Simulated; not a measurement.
# Tl3Se3Ge, r2SCAN: a self-consistent calculation at fixed positions

Program: an electronic-structure code (development build), plane waves with its own PAW datasets. The cell is a known structure type with other elements put in, at an estimated volume. It was generated, and needn't be a real material.

## Input

Lengths are in Å, energies in eV and positions fractional. Keys for the starting density, mixing and convergence are left out.

```yaml
crystal:
  lattice:
    - [4.968122, 2.868343, 2.380541]
    - [-4.968122, 2.868343, 2.380541]
    - [0.0, -5.736695, 2.380541]
  atoms:
    - { symbol: Tl, position: [0.2052, 0.2052, 0.5896] }
    - { symbol: Tl, position: [0.5896, 0.2052, 0.2052] }
    - { symbol: Tl, position: [0.2052, 0.5896, 0.2052] }
    - { symbol: Se, position: [0.6532, 0.6532, 0.0376] }
    - { symbol: Se, position: [0.0376, 0.6532, 0.6532] }
    - { symbol: Se, position: [0.6532, 0.0376, 0.6532] }
    - { symbol: Ge, position: [0.745, 0.745, 0.745] }
kpoints:
  mp_grid: { grid: [4, 4, 4], shift: [0.5, 0.5, 0.5] }
magnetization:
  spin_polarized: false
scf:
  occupations: { method: fermi_dirac, width: 0.0209 }
  lower_state_search: "off"
hamiltonian:
  pseudopotentials: { kind: paw }
  xc: r2scan
total_charge: -2
basis:
  ecutwfc: 500
```

## Result

- Free energy: -55097.5727 eV per cell, -7871.0818 eV per atom (its zero depends on the PAW datasets)
- Energy extrapolated to zero smearing: -55097.5686 eV per cell
- Valence electrons: 103
- k-points at the start of the run: 10
- Spin: not polarised

Electrons near each atom are the smooth valence density's integral over a sphere (radii in Å: Tl 1.40, Se 1.40, Ge 1.40). The spheres may overlap, only waves up to 11 Å⁻¹ are summed, and the values aren't ionic charges.

| Atom | Electrons |
|---|---|
| Tl 1 | 11.28 |
| Tl 2 | 11.28 |
| Tl 3 | 11.28 |
| Se 4 | 15.23 |
| Se 5 | 15.23 |
| Se 6 | 15.23 |
| Ge 7 | 13.50 |

Long-wave Fourier components of the smooth valence density, as its integral over the cell times exp(-iG·r), in electrons:

| h k l | d, Å | Re | Im |
|---|---|---|---|
| 0 0 1 | 5.495 | -5.88 | 17.5 |
| 0 1 0 | 5.495 | -5.88 | 17.5 |
| 1 0 0 | 5.495 | -5.88 | 17.5 |
| 0 1 -1 | 4.968 | 0.15 | 0.00 |
| 1 -1 0 | 4.968 | 0.15 | 0.00 |
| 1 0 -1 | 4.968 | 0.15 | 0.00 |
| 1 -1 1 | 3.685 | 11.4 | 9.11 |
| 1 -1 -1 | 3.685 | 11.4 | -9.11 |
| 1 1 -1 | 3.685 | 11.4 | 9.11 |
| 1 1 0 | 3.298 | -24.7 | 20.5 |
| 0 1 1 | 3.298 | -24.7 | 20.5 |
| 1 0 1 | 3.298 | -24.7 | 20.5 |
| 0 2 -1 | 2.960 | -5.92 | 3.21 |
| 1 -2 0 | 2.960 | -5.92 | -3.21 |

This state isn't known to be the ground state.
